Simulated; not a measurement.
# SbCl6Rb2, a composed functional: a self-consistent calculation at fixed positions

Program: an electronic-structure code (development build), plane waves with its own PAW datasets. The cell matches entry 1518096 of the Crystallography Open Database, at 1.045 times its volume per atom.

## Input

Lengths are in Å, energies in eV and positions fractional. Keys for the starting density, mixing and convergence are left out.

```yaml
crystal:
  lattice:
    - [0.0, 5.145272, 5.145272]
    - [5.145272, 0.0, 5.145272]
    - [5.145272, 5.145272, 0.0]
  atoms:
    - { symbol: Sb, position: [0.0, 0.0, 0.0] }
    - { symbol: Cl, position: [0.7603, 0.2397, 0.2397] }
    - { symbol: Cl, position: [0.2397, 0.7603, 0.2397] }
    - { symbol: Cl, position: [0.2397, 0.7603, 0.7603] }
    - { symbol: Cl, position: [0.7603, 0.2397, 0.7603] }
    - { symbol: Cl, position: [0.2397, 0.2397, 0.7603] }
    - { symbol: Cl, position: [0.7603, 0.7603, 0.2397] }
    - { symbol: Rb, position: [0.25, 0.25, 0.25] }
    - { symbol: Rb, position: [0.75, 0.75, 0.75] }
kpoints:
  mp_grid: { grid: [2, 2, 2], shift: [0, 0, 0] }
magnetization:
  spin_polarized: false
scf:
  occupations: { method: fermi_dirac }
hamiltonian:
  pseudopotentials: { kind: paw }
  xc:
    exchange: pbe
    correlation: pbe
    exx: { coeff: 0.314, omega: 0.18 }
basis:
  ecutwfc: 420
```

## Result

The hybrid ran on the mesh above. Its free energy and density were then corrected to a 3×3×3 mesh, by adding the change that a PBE run showed between the two meshes.

- Free energy: -19524.8566 eV per cell, -2169.4285 eV per atom (its zero depends on the PAW datasets)
- Valence electrons: 75
- k-points at the start of the run: 3
- Spin: not polarised

Electrons near each atom are the smooth valence density's integral over a sphere (radii in Å: Sb 1.40, Cl 1.28, Rb 1.40). The spheres may overlap, only waves up to 11 Å⁻¹ are summed, and the values aren't ionic charges.

| Atom | Electrons |
|---|---|
| Sb 1 | 13.04 |
| Cl 2 | 6.24 |
| Cl 3 | 6.24 |
| Cl 4 | 6.24 |
| Cl 5 | 6.24 |
| Cl 6 | 6.24 |
| Cl 7 | 6.24 |
| Rb 8 | 7.43 |
| Rb 9 | 7.43 |

Long-wave Fourier components of the smooth valence density, as its integral over the cell times exp(-iG·r), in electrons:

| h k l | d, Å | Re | Im |
|---|---|---|---|
| 0 0 1 | 5.941 | 14.8 | 0.00 |
| 0 1 0 | 5.941 | 14.8 | 0.00 |
| 1 0 0 | 5.941 | 14.8 | 0.00 |
| 1 1 1 | 5.941 | 14.8 | 0.00 |
| 0 1 1 | 5.145 | 10.1 | 0.00 |
| 1 0 1 | 5.145 | 10.1 | 0.00 |
| 1 1 0 | 5.145 | 10.1 | 0.00 |
| 0 1 -1 | 3.638 | 11.5 | 0.00 |
| 1 0 -1 | 3.638 | 11.5 | 0.00 |
| 1 1 2 | 3.638 | 11.5 | 0.00 |
| 1 2 1 | 3.638 | 11.5 | 0.00 |
| 1 -1 0 | 3.638 | 11.5 | 0.00 |
| 2 1 1 | 3.638 | 11.5 | 0.00 |
| 0 1 2 | 3.103 | 8.46 | 0.00 |

This state isn't known to be the ground state.
